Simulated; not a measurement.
# O4F4Sb4, r2SCAN: a self-consistent calculation at fixed positions

Program: an electronic-structure code (development build), plane waves with its own PAW datasets. The cell is a known structure type with other elements put in, at an estimated volume, with no exact symmetry. It was generated, and needn't be a real material.

## Input

Lengths are in Å, energies in eV and positions fractional. Keys for the starting density, mixing and convergence are left out.

```yaml
crystal:
  lattice:
    - [9.1321845, -0.03524672, -0.04785958]
    - [-0.01628284, 4.13995817, 0.01701339]
    - [-0.02957457, 0.02275747, 5.5175165]
  atoms:
    - { symbol: O, position: [0.055128, 0.751235, 0.089314] }
    - { symbol: O, position: [0.437507, 0.264982, 0.593783] }
    - { symbol: O, position: [0.559837, 0.743513, 0.402743] }
    - { symbol: O, position: [0.939664, 0.218386, 0.930117] }
    - { symbol: F, position: [0.255789, 0.224185, 0.037884] }
    - { symbol: F, position: [0.253863, 0.764233, 0.563729] }
    - { symbol: F, position: [0.753395, 0.253428, 0.457098] }
    - { symbol: F, position: [0.715351, 0.759857, 0.944498] }
    - { symbol: Sb, position: [0.056838, 0.247729, 0.2004] }
    - { symbol: Sb, position: [0.433783, 0.74991, 0.710231] }
    - { symbol: Sb, position: [0.57537, 0.229796, 0.290069] }
    - { symbol: Sb, position: [0.933634, 0.716049, 0.796014] }
kpoints:
  mp_grid: { grid: [2, 4, 3], shift: [0.5, 0.5, 0.0] }
magnetization:
  spin_polarized: false
scf:
  occupations: { method: fermi_dirac }
  lower_state_search: "off"
hamiltonian:
  pseudopotentials: { kind: paw }
  xc: r2scan
basis:
  ecutwfc: 500
```

## Result

- Free energy: -31509.3031 eV per cell, -2625.7753 eV per atom (its zero depends on the PAW datasets)
- Energy extrapolated to zero smearing: -31509.3031 eV per cell
- Valence electrons: 112
- k-points at the start of the run: 12
- Spin: not polarised

Electrons near each atom are the smooth valence density's integral over a sphere (radii in Å: O 0.95, F 0.96, Sb 1.40). The spheres may overlap, only waves up to 11 Å⁻¹ are summed, and the values aren't ionic charges.

| Atom | Electrons |
|---|---|
| O 1 | 5.80 |
| O 2 | 5.73 |
| O 3 | 5.76 |
| O 4 | 5.86 |
| F 5 | 6.71 |
| F 6 | 6.81 |
| F 7 | 6.79 |
| F 8 | 6.67 |
| Sb 9 | 13.45 |
| Sb 10 | 13.43 |
| Sb 11 | 13.30 |
| Sb 12 | 13.06 |

Long-wave Fourier components of the smooth valence density, as the integral over the cell of the density times exp(-iG·r), in electrons:

| h k l | d, Å | Re | Im |
|---|---|---|---|
| 1 0 0 | 9.132 | -1.20 | 1.37 |
| 0 0 1 | 5.517 | 1.92 | 0.88 |
| 1 0 -1 | 4.744 | 24.5 | 1.18 |
| 1 0 1 | 4.700 | 29.0 | -1.80 |
| 2 0 0 | 4.566 | 21.3 | -1.14 |
| 0 1 0 | 4.140 | 1.41 | -0.02 |
| 1 -1 0 | 3.781 | -2.58 | 0.91 |
| 1 1 0 | 3.760 | -0.46 | -3.22 |
| 2 0 -1 | 3.536 | 35.9 | -0.18 |
| 2 0 1 | 3.499 | -31.7 | -3.59 |
| 0 1 1 | 3.324 | -31.7 | -3.03 |
| 0 1 -1 | 3.298 | 34.5 | 2.53 |
| 1 -1 -1 | 3.136 | 18.0 | 0.47 |
| 1 1 1 | 3.111 | -18.4 | -2.40 |

This state isn't known to be the ground state.
